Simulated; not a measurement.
# F6FeSn, LDA with spin-orbit coupling: a self-consistent calculation at fixed positions

Program: an electronic-structure code (development build), plane waves with its own PAW datasets. The cell is strained, with displaced atoms. It was generated, and needn't be a real material.

## Input

Lengths are in Å, energies in eV and positions fractional. Keys for the starting density, mixing and convergence are left out.

```yaml
crystal:
  lattice:
    - [5.440953, -0.003448, -0.000649]
    - [-2.723463, 4.716598, 0.002959]
    - [-2.722049, 1.576055, 4.839613]
  atoms:
    - { symbol: F, position: [0.403895, 0.973504, 0.252422] }
    - { symbol: F, position: [0.015495, 0.191529, 0.239119] }
    - { symbol: F, position: [0.815966, 0.545954, 0.289443] }
    - { symbol: F, position: [0.571349, 0.01169, 0.769941] }
    - { symbol: F, position: [0.924671, 0.791348, 0.763584] }
    - { symbol: F, position: [0.193103, 0.463975, 0.707215] }
    - { symbol: Fe, position: [0.533662, 0.533635, 0.492447], spin: 4, spin_axis: [-0.4716, 0.27305, 0.83847] }
    - { symbol: Sn, position: [0.990209, 0.01471, 0.962476] }
kpoints:
  mp_grid: { grid: [4, 4, 4], shift: [0.0, 0.0, 0.5] }
magnetization:
  noncollinear: true
  spin_orbit: true
scf:
  occupations: { method: fermi_dirac, width: 0.0413 }
hamiltonian:
  pseudopotentials: { kind: paw_fr }
  xc: lda
basis:
  ecutwfc: 420
```

## Result

- Free energy: -15060.6590 eV per cell, -1882.5824 eV per atom (its zero depends on the PAW datasets)
- Energy extrapolated to zero smearing: -15060.6307 eV per cell
- Valence electrons: 72
- k-points at the start of the run: 64
- Spin: spinor wavefunctions
- Total spin moment of the cell: about (-2.9, 2.7, 0.5) μB

Electrons near each atom are the smooth valence density's integral over a sphere (radii in Å: F 0.96, Fe 1.40, Sn 1.40). The spheres may overlap, only waves up to 11 Å⁻¹ are summed, and the values aren't ionic charges. The spin moments are the program's own, under a smooth weight round each atom that overlaps its neighbours', so an atom can show some of a neighbour's spin and they needn't add up to the total.

| Atom | Electrons | Spin moment (x, y, z), μB |
|---|---|---|
| F 1 | 6.60 | -0.04, 0.04, 0.01 |
| F 2 | 6.59 | -0.02, 0.02, 0.00 |
| F 3 | 6.57 | -0.07, 0.07, 0.01 |
| F 4 | 6.63 | -0.02, 0.02, 0.00 |
| F 5 | 6.73 | -0.06, 0.06, 0.01 |
| F 6 | 6.58 | -0.03, 0.03, 0.01 |
| Fe 7 | 14.48 | -2.54, 2.36, 0.40 |
| Sn 8 | 12.45 | 0.00, 0.00, 0.00 |

Long-wave Fourier components of the smooth valence density, as its integral over the cell times exp(-iG·r), in electrons:

| h k l | d, Å | Re | Im |
|---|---|---|---|
| 0 0 1 | 4.838 | -4.68 | 1.62 |
| 1 -1 -1 | 4.486 | 4.27 | -1.21 |
| 0 1 0 | 4.483 | 1.57 | 2.95 |
| 1 0 0 | 4.481 | 3.15 | 4.68 |
| 0 1 1 | 3.956 | 18.7 | -1.42 |
| 1 -1 0 | 3.953 | 16.0 | 2.04 |
| 1 0 -1 | 3.950 | 19.1 | -2.69 |
| 1 -1 -2 | 2.877 | 17.0 | -2.77 |
| 1 0 1 | 2.875 | 18.7 | -0.11 |
| 0 1 -1 | 2.874 | 27.5 | -4.76 |
| 1 -2 -1 | 2.723 | 2.14 | 0.99 |
| 2 -1 -1 | 2.720 | 6.91 | -6.29 |
| 1 1 0 | 2.720 | 3.09 | -5.16 |
| 0 1 2 | 2.473 | -10.5 | 4.29 |

This state isn't known to be the ground state.
